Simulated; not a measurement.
# CoGa, a composed functional: a self-consistent calculation at fixed positions

Program: an electronic-structure code (development build), plane waves with its own PAW datasets. The cell matches entry 1540151 of the Crystallography Open Database, at 1.017 times its volume per atom.

## Input

Lengths are in Å, energies in eV and positions fractional. Keys for the starting density, mixing and convergence are left out.

```yaml
crystal:
  lattice:
    - [2.894172, 0.0, 0.0]
    - [0.0, 2.894172, 0.0]
    - [0.0, 0.0, 2.894172]
  atoms:
    - { symbol: Co, position: [0.0, 0.0, 0.0] }
    - { symbol: Ga, position: [0.5, 0.5, 0.5] }
kpoints:
  mp_grid: { grid: [6, 6, 6], shift: [0.5, 0.5, 0.5] }
magnetization:
  spin_polarized: false
scf:
  occupations: { method: fermi_dirac }
  lower_state_search: "off"
hamiltonian:
  pseudopotentials: { kind: paw }
  xc: { exchange: r2scan, correlation: pbe }
basis:
  ecutwfc: 500
```

## Result

- Free energy: -8920.9429 eV per cell, -4460.4715 eV per atom (its zero depends on the PAW datasets)
- Energy extrapolated to zero smearing: -8920.9294 eV per cell
- Valence electrons: 30
- k-points at the start of the run: 10
- Spin: not polarised

Electrons near each atom are the smooth valence density's integral over a sphere (radii in Å: Co 1.39, Ga 1.40). The spheres may overlap, only waves up to 11 Å⁻¹ are summed, and the values aren't ionic charges.

| Atom | Electrons |
|---|---|
| Co 1 | 16.79 |
| Ga 2 | 12.28 |

Long-wave Fourier components of the smooth valence density, as its integral over the cell times exp(-iG·r), in electrons:

| h k l | d, Å | Re | Im |
|---|---|---|---|
| 0 0 1 | 2.894 | 3.52 | 0.00 |
| 0 1 0 | 2.894 | 3.52 | 0.00 |
| 1 0 0 | 2.894 | 3.52 | 0.00 |
| 0 1 1 | 2.046 | 16.8 | 0.00 |
| 0 1 -1 | 2.046 | 16.8 | 0.00 |
| 1 0 1 | 2.046 | 16.8 | 0.00 |
| 1 0 -1 | 2.046 | 16.8 | 0.00 |
| 1 1 0 | 2.046 | 16.8 | 0.00 |
| 1 -1 0 | 2.046 | 16.8 | 0.00 |
| 1 1 1 | 1.671 | 2.10 | 0.00 |
| 1 1 -1 | 1.671 | 2.10 | 0.00 |
| 1 -1 1 | 1.671 | 2.10 | 0.00 |
| 1 -1 -1 | 1.671 | 2.10 | 0.00 |
| 0 0 2 | 1.447 | 12.0 | 0.00 |

This state isn't known to be the ground state.
